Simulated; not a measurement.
# KCl, r2SCAN: a self-consistent calculation at fixed positions

Program: an electronic-structure code (development build), plane waves with its own PAW datasets. The cell is a known structure type with other elements put in, at an estimated volume, with no exact symmetry. It was generated, and needn't be a real material.

## Input

Lengths are in Å, energies in eV and positions fractional. Keys for the starting density, mixing and convergence are left out.

```yaml
crystal:
  lattice:
    - [-0.005607, 3.14319269, 3.18198031]
    - [3.13674635, 0.02781185, 3.14856146]
    - [3.12943151, 3.10246001, 0.03512568]
  atoms:
    - { symbol: K, position: [0.933854, 0.042274, 0.008761] }
    - { symbol: Cl, position: [0.504689, 0.466177, 0.485919] }
kpoints:
  mp_grid: { grid: [5, 5, 5], shift: [0.5, 0.0, 0.5] }
magnetization:
  spin_polarized: false
scf:
  occupations: { method: fermi_dirac }
  lower_state_search: "off"
hamiltonian:
  pseudopotentials: { kind: paw }
  xc: r2scan
basis:
  ecutwfc: 500
```

## Result

- Free energy: -2630.3700 eV per cell, -1315.1850 eV per atom (its zero depends on the PAW datasets)
- Energy extrapolated to zero smearing: -2630.3700 eV per cell
- Valence electrons: 16
- k-points at the start of the run: 63
- Spin: not polarised

Electrons near each atom are the smooth valence density's integral over a sphere (radii in Å: K 1.40, Cl 1.28). The spheres may overlap, only waves up to 11 Å⁻¹ are summed, and the values aren't ionic charges.

| Atom | Electrons |
|---|---|
| K 1 | 7.85 |
| Cl 2 | 6.25 |

Long-wave Fourier components of the smooth valence density, as its integral over the cell times exp(-iG·r), in electrons:

| h k l | d, Å | Re | Im |
|---|---|---|---|
| 1 0 0 | 3.646 | 0.86 | 2.51 |
| 1 1 1 | 3.637 | 1.50 | -0.65 |
| 0 1 0 | 3.594 | 1.27 | -2.48 |
| 0 0 1 | 3.583 | 1.38 | -0.71 |
| 1 1 0 | 3.147 | 8.98 | 1.49 |
| 0 1 1 | 3.136 | 8.63 | -0.51 |
| 1 0 1 | 3.108 | 8.64 | 2.06 |
| 2 1 1 | 2.236 | 4.99 | 2.20 |
| 1 2 1 | 2.222 | 5.16 | 0.29 |
| 1 0 -1 | 2.221 | 5.02 | 1.37 |
| 1 -1 0 | 2.212 | 4.54 | 1.75 |
| 1 1 2 | 2.203 | 5.21 | 0.80 |
| 0 1 -1 | 2.188 | 5.17 | -0.49 |
| 2 1 0 | 1.907 | 1.17 | 1.27 |

This state isn't known to be the ground state.
